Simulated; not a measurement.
# I2Mo6Se6, r2SCAN: a self-consistent calculation at fixed positions

Program: an electronic-structure code (development build), plane waves with its own PAW datasets. The cell is a known structure type with other elements put in, at an estimated volume. It was generated, and needn't be a real material.

## Input

Lengths are in Å, energies in eV and positions fractional. Keys for the starting density, mixing and convergence are left out.

```yaml
crystal:
  lattice:
    - [6.98696791, 0.0, 0.0]
    - [-0.53968206, 6.96609202, 0.0]
    - [-0.53968206, -0.58311059, 6.94164822]
  atoms:
    - { symbol: I, position: [0.18894, 0.18894, 0.18894] }
    - { symbol: I, position: [0.81106, 0.81106, 0.81106] }
    - { symbol: Mo, position: [0.22024, 0.40792, 0.54803] }
    - { symbol: Mo, position: [0.54803, 0.22024, 0.40792] }
    - { symbol: Mo, position: [0.40792, 0.54803, 0.22024] }
    - { symbol: Mo, position: [0.77976, 0.59208, 0.45197] }
    - { symbol: Mo, position: [0.45197, 0.77976, 0.59208] }
    - { symbol: Mo, position: [0.59208, 0.45197, 0.77976] }
    - { symbol: Se, position: [0.37551, 0.13347, 0.7199] }
    - { symbol: Se, position: [0.7199, 0.37551, 0.13347] }
    - { symbol: Se, position: [0.13347, 0.7199, 0.37551] }
    - { symbol: Se, position: [0.62449, 0.86653, 0.2801] }
    - { symbol: Se, position: [0.2801, 0.62449, 0.86653] }
    - { symbol: Se, position: [0.86653, 0.2801, 0.62449] }
kpoints:
  mp_grid: { grid: [3, 3, 3], shift: [0.5, 0.5, 0.5] }
magnetization:
  spin_polarized: false
scf:
  occupations: { method: fermi_dirac }
  lower_state_search: "off"
hamiltonian:
  pseudopotentials: { kind: paw }
  xc: r2scan
basis:
  ecutwfc: 500
```

## Result

- Free energy: -77737.2075 eV per cell, -5552.6577 eV per atom (its zero depends on the PAW datasets)
- Energy extrapolated to zero smearing: -77737.0824 eV per cell
- Valence electrons: 214
- k-points at the start of the run: 6
- Spin: not polarised

Electrons near each atom are the smooth valence density's integral over a sphere (radii in Å: I 1.40, Mo 1.40, Se 1.40). The spheres may overlap, only waves up to 11 Å⁻¹ are summed, and the values aren't ionic charges.

| Atom | Electrons |
|---|---|
| I 1 | 15.12 |
| I 2 | 15.12 |
| Mo 3 | 12.58 |
| Mo 4 | 12.58 |
| Mo 5 | 12.58 |
| Mo 6 | 12.58 |
| Mo 7 | 12.58 |
| Mo 8 | 12.58 |
| Se 9 | 15.17 |
| Se 10 | 15.17 |
| Se 11 | 15.17 |
| Se 12 | 15.17 |
| Se 13 | 15.17 |
| Se 14 | 15.17 |

Long-wave Fourier components of the smooth valence density, as its integral over the cell times exp(-iG·r), in electrons:

| h k l | d, Å | Re | Im |
|---|---|---|---|
| 1 0 0 | 6.942 | -35.0 | 0.00 |
| 0 0 1 | 6.942 | -35.0 | 0.00 |
| 0 1 0 | 6.942 | -35.0 | 0.00 |
| 1 0 -1 | 5.128 | 2.42 | 0.00 |
| 0 1 -1 | 5.128 | 2.42 | 0.00 |
| 1 -1 0 | 5.128 | 2.42 | 0.00 |
| 1 0 1 | 4.715 | 0.71 | 0.00 |
| 0 1 1 | 4.715 | 0.71 | 0.00 |
| 1 1 0 | 4.715 | 0.71 | 0.00 |
| 1 1 -1 | 4.125 | 17.8 | 0.00 |
| 1 -1 1 | 4.125 | 17.8 | 0.00 |
| 1 -1 -1 | 4.125 | 17.8 | 0.00 |
| 1 1 1 | 3.709 | 12.6 | 0.00 |
| 2 0 0 | 3.471 | -35.4 | 0.00 |

This state isn't known to be the ground state.
